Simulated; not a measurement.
# BaTb2NiO5, r2SCAN: a self-consistent calculation at fixed positions

Program: an electronic-structure code (development build), plane waves with its own PAW datasets. The cell is a known structure type with other elements put in, at an estimated volume. It was generated, and needn't be a real material.

## Input

Lengths are in Å, energies in eV and positions fractional. Keys for the starting density, mixing and convergence are left out.

```yaml
crystal:
  lattice:
    - [0.0, 5.866084, 0.0]
    - [3.84553, 0.0, 0.0]
    - [1.922765, 2.933042, -5.762555]
  symmetry: { detect: false, time_reversal: true }
  atoms:
    - { symbol: Ba, position: [0.0, 0.0, 0.0] }
    - { symbol: Tb, position: [0.7031, 0.2031, 0.5938], spin: 6.0 }
    - { symbol: Tb, position: [0.2969, 0.7969, 0.4062], spin: 6.0 }
    - { symbol: Ni, position: [0.5, 0.5, 0.0], spin: 2.0 }
    - { symbol: O, position: [0.108, 0.352, 0.296] }
    - { symbol: O, position: [0.596, 0.352, 0.296] }
    - { symbol: O, position: [0.892, 0.648, 0.704] }
    - { symbol: O, position: [0.404, 0.648, 0.704] }
    - { symbol: O, position: [0.5, 0.0, 0.0] }
kpoints:
  mp_grid: { grid: [4, 5, 3], shift: [0.0, 0.0, 0.0] }
magnetization:
  spin_polarized: true
  magnetic_field: -72.08
scf:
  occupations: { method: cold, width: 0.0751 }
  lower_state_search: standard
hamiltonian:
  pseudopotentials: { kind: paw }
  xc: r2scan
basis:
  ecutwfc: 500
```

## Result

- Free energy: -34580.5367 eV per cell, -3842.2819 eV per atom (its zero depends on the PAW datasets)
- Energy extrapolated to zero smearing: -34580.5367 eV per cell
- Valence electrons: 96
- k-points at the start of the run: 31
- Spin: collinear
- Total spin moment of the cell: about -14.0 μB

Electrons near each atom are the smooth valence density's integral over a sphere (radii in Å: Ba 1.40, Tb 1.40, Ni 1.38, O 0.95). The spheres may overlap, only waves up to 11 Å⁻¹ are summed, and the values aren't ionic charges. The spin moments are the program's own, from other spheres that don't overlap.

| Atom | Electrons | Spin moment, μB |
|---|---|---|
| Ba 1 | 7.34 | 0.01 |
| Tb 2 | 16.78 | -5.91 |
| Tb 3 | 16.78 | -5.91 |
| Ni 4 | 17.72 | -1.59 |
| O 5 | 5.68 | -0.06 |
| O 6 | 5.68 | -0.06 |
| O 7 | 5.68 | -0.06 |
| O 8 | 5.68 | -0.06 |
| O 9 | 5.81 | -0.08 |

Long-wave Fourier components of the smooth valence density, as its integral over the cell times exp(-iG·r), in electrons:

| h k l | d, Å | Re | Im |
|---|---|---|---|
| 0 0 1 | 5.763 | -3.92 | 0.00 |
| 1 0 0 | 5.228 | -24.6 | 0.00 |
| 1 0 1 | 5.228 | -24.6 | 0.00 |
| 0 1 0 | 3.648 | -9.40 | 0.00 |
| 0 1 1 | 3.648 | -9.40 | 0.00 |
| 1 1 1 | 3.216 | -10.7 | 0.00 |
| 1 -1 0 | 3.216 | -10.7 | 0.00 |
| 1 0 2 | 3.214 | 4.66 | 0.00 |
| 1 0 -1 | 3.214 | 4.66 | 0.00 |
| 2 0 1 | 2.933 | 25.7 | 0.00 |
| 0 0 2 | 2.881 | 14.4 | 0.00 |
| 1 1 0 | 2.808 | 29.7 | 0.00 |
| 1 1 2 | 2.808 | 29.7 | 0.00 |
| 1 -1 1 | 2.808 | 29.7 | 0.00 |

This state isn't known to be the ground state. An open f shell has many self-consistent states, and a run often ends in a higher one.
